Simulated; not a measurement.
# Nb2Se10P2As, a composed functional +U: a self-consistent calculation at fixed positions

Program: an electronic-structure code (development build), plane waves with its own PAW datasets. The cell is a crystal's, with a point defect. It was generated, and needn't be a real material.

## Input

Lengths are in Å, energies in eV and positions fractional. Keys for the starting density, mixing and convergence are left out.

```yaml
crystal:
  lattice:
    - [8.550188, -0.137841, 0.041249]
    - [-0.137841, 8.5376, -0.043372]
    - [0.026592, -0.02796, 5.39544]
  atoms:
    - { symbol: Nb, position: [0.246788, 0.249193, 0.775559] }
    - { symbol: Nb, position: [0.750735, 0.754525, 0.214409] }
    - { symbol: Se, position: [0.249744, 0.250568, 0.193851] }
    - { symbol: Se, position: [0.747481, 0.748291, 0.79629] }
    - { symbol: P, position: [0.252782, 0.748614, 0.502752] }
    - { symbol: P, position: [0.757871, 0.249179, 0.503983] }
    - { symbol: Se, position: [0.751546, 0.443591, 0.271708] }
    - { symbol: Se, position: [0.053732, 0.749697, 0.283814] }
    - { symbol: Se, position: [0.754229, 0.054331, 0.285821] }
    - { symbol: Se, position: [0.438659, 0.749361, 0.280606] }
    - { symbol: Se, position: [0.247837, 0.553805, 0.710375] }
    - { symbol: Se, position: [0.554877, 0.249827, 0.709978] }
    - { symbol: Se, position: [0.260513, 0.940261, 0.706968] }
    - { symbol: Se, position: [0.941782, 0.249522, 0.705068] }
    - { symbol: As, position: [0.951294, 0.958003, 0.607915] }
kpoints:
  mp_grid: { grid: [2, 2, 4], shift: [0.5, 0.5, 0.5] }
magnetization:
  spin_polarized: false
scf:
  occupations: { method: gaussian, width: 0.1262 }
  lower_state_search: "off"
hamiltonian:
  pseudopotentials: { kind: paw }
  xc: { exchange: r2scan, correlation: pbesol }
  hubbard:
    projectors: all-electron-ortho-atomic
    sites: [{ species: Nb, l: d, u_eff: 1.1 }]
basis:
  ecutwfc: 500
```

## Result

- Free energy: -70367.6605 eV per cell, -4691.1774 eV per atom (its zero depends on the PAW datasets)
- Energy extrapolated to zero smearing: -70367.6280 eV per cell
- Valence electrons: 211
- k-points at the start of the run: 8
- Spin: not polarised

Electrons near each atom are the smooth valence density's integral over a sphere (radii in Å: Nb 1.40, Se 1.40, P 1.39, As 1.40). The spheres may overlap, only waves up to 11 Å⁻¹ are summed, and the values aren't ionic charges.

| Atom | Electrons |
|---|---|
| Nb 1 | 11.31 |
| Nb 2 | 11.35 |
| Se 3 | 15.16 |
| Se 4 | 15.21 |
| P 5 | 6.33 |
| P 6 | 6.26 |
| Se 7 | 15.28 |
| Se 8 | 15.37 |
| Se 9 | 15.46 |
| Se 10 | 15.43 |
| Se 11 | 15.40 |
| Se 12 | 15.34 |
| Se 13 | 15.48 |
| Se 14 | 15.59 |
| As 15 | 13.92 |

Eigenvalues of the Hubbard occupation matrices (for one spin):

- Nb 1 4d: 0.27 0.36 0.36 0.39 0.65
- Nb 2 4d: 0.32 0.34 0.35 0.39 0.63

Long-wave Fourier components of the smooth valence density, as its integral over the cell times exp(-iG·r), in electrons:

| h k l | d, Å | Re | Im |
|---|---|---|---|
| 1 0 0 | 8.547 | 13.4 | 4.03 |
| 0 1 0 | 8.534 | 13.4 | 3.91 |
| 1 -1 0 | 6.138 | 15.1 | 1.80 |
| 1 1 0 | 5.944 | 7.81 | 6.87 |
| 0 0 1 | 5.395 | -29.2 | 7.64 |
| 1 0 1 | 4.582 | 14.7 | 4.02 |
| 0 1 -1 | 4.581 | -35.4 | -8.96 |
| 1 0 -1 | 4.543 | -34.0 | -7.24 |
| 0 1 1 | 4.540 | 14.4 | 5.26 |
| 2 0 0 | 4.273 | -52.4 | 10.1 |
| 0 2 0 | 4.267 | -51.5 | 6.93 |
| 1 -1 1 | 4.081 | 15.2 | 5.07 |
| 1 -1 -1 | 4.024 | 16.5 | -8.06 |
| 1 1 -1 | 3.996 | -28.4 | -10.1 |

This state isn't known to be the ground state.
